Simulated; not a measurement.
# Tl4S4, a composed functional: a self-consistent calculation at fixed positions

Program: an electronic-structure code (development build), plane waves with its own PAW datasets. The cell is strained, with displaced atoms. It was generated, and needn't be a real material.

## Input

Lengths are in Å, energies in eV and positions fractional. Keys for the starting density, mixing and convergence are left out.

```yaml
crystal:
  lattice:
    - [-3.719901, 3.77538, 3.22183]
    - [3.88214, -3.860206, 3.50472]
    - [3.77434, 3.914645, -3.318956]
  atoms:
    - { symbol: Tl, position: [0.70454, 0.222479, 0.471416] }
    - { symbol: Tl, position: [0.245091, 0.716866, 0.465205] }
    - { symbol: Tl, position: [0.295551, 0.285002, 0.984403] }
    - { symbol: Tl, position: [0.757166, 0.776462, 0.989439] }
    - { symbol: S, position: [0.693128, 0.198867, 0.87901] }
    - { symbol: S, position: [0.119166, 0.27279, 0.399182] }
    - { symbol: S, position: [0.249082, 0.734747, 0.129984] }
    - { symbol: S, position: [0.825719, 0.738005, 0.522981] }
kpoints:
  mp_grid: { grid: [4, 4, 4], shift: [0.0, 0.0, 0.0] }
magnetization:
  spin_polarized: false
scf:
  occupations: { method: fermi_dirac, width: 0.0777 }
  lower_state_search: "off"
hamiltonian:
  pseudopotentials: { kind: paw }
  xc: { exchange: rpw86, correlation: lyp }
basis:
  ecutwfc: 420
```

## Result

- Free energy: -49716.3237 eV per cell, -6214.5405 eV per atom (its zero depends on the PAW datasets)
- Energy extrapolated to zero smearing: -49716.3071 eV per cell
- Valence electrons: 76
- k-points at the start of the run: 36
- Spin: not polarised

Electrons near each atom are the smooth valence density's integral over a sphere (radii in Å: Tl 1.40, S 1.32). The spheres may overlap, only waves up to 11 Å⁻¹ are summed, and the values aren't ionic charges.

| Atom | Electrons |
|---|---|
| Tl 1 | 11.22 |
| Tl 2 | 11.50 |
| Tl 3 | 11.21 |
| Tl 4 | 11.21 |
| S 5 | 5.18 |
| S 6 | 5.29 |
| S 7 | 5.48 |
| S 8 | 5.15 |

Long-wave Fourier components of the smooth valence density, as its integral over the cell times exp(-iG·r), in electrons:

| h k l | d, Å | Re | Im |
|---|---|---|---|
| 0 0 1 | 5.464 | -1.41 | -4.64 |
| 1 -1 0 | 5.382 | -2.41 | 2.83 |
| 0 1 0 | 5.174 | -0.88 | 0.30 |
| 0 1 -1 | 5.125 | -2.24 | -2.36 |
| 1 0 0 | 4.996 | -1.08 | 0.70 |
| 1 0 -1 | 4.931 | 2.98 | 1.77 |
| 1 -1 1 | 3.844 | 26.2 | 3.70 |
| 1 -1 -1 | 3.825 | 21.0 | -4.51 |
| 1 1 -1 | 3.360 | -17.4 | 5.79 |
| 0 1 1 | 3.107 | 3.23 | 0.77 |
| 1 -2 0 | 3.106 | -1.42 | -1.25 |
| 1 -2 1 | 3.100 | 7.01 | 1.81 |
| 0 1 -2 | 3.074 | -9.58 | 0.84 |
| 1 0 1 | 3.071 | -8.93 | -1.97 |

This state isn't known to be the ground state.
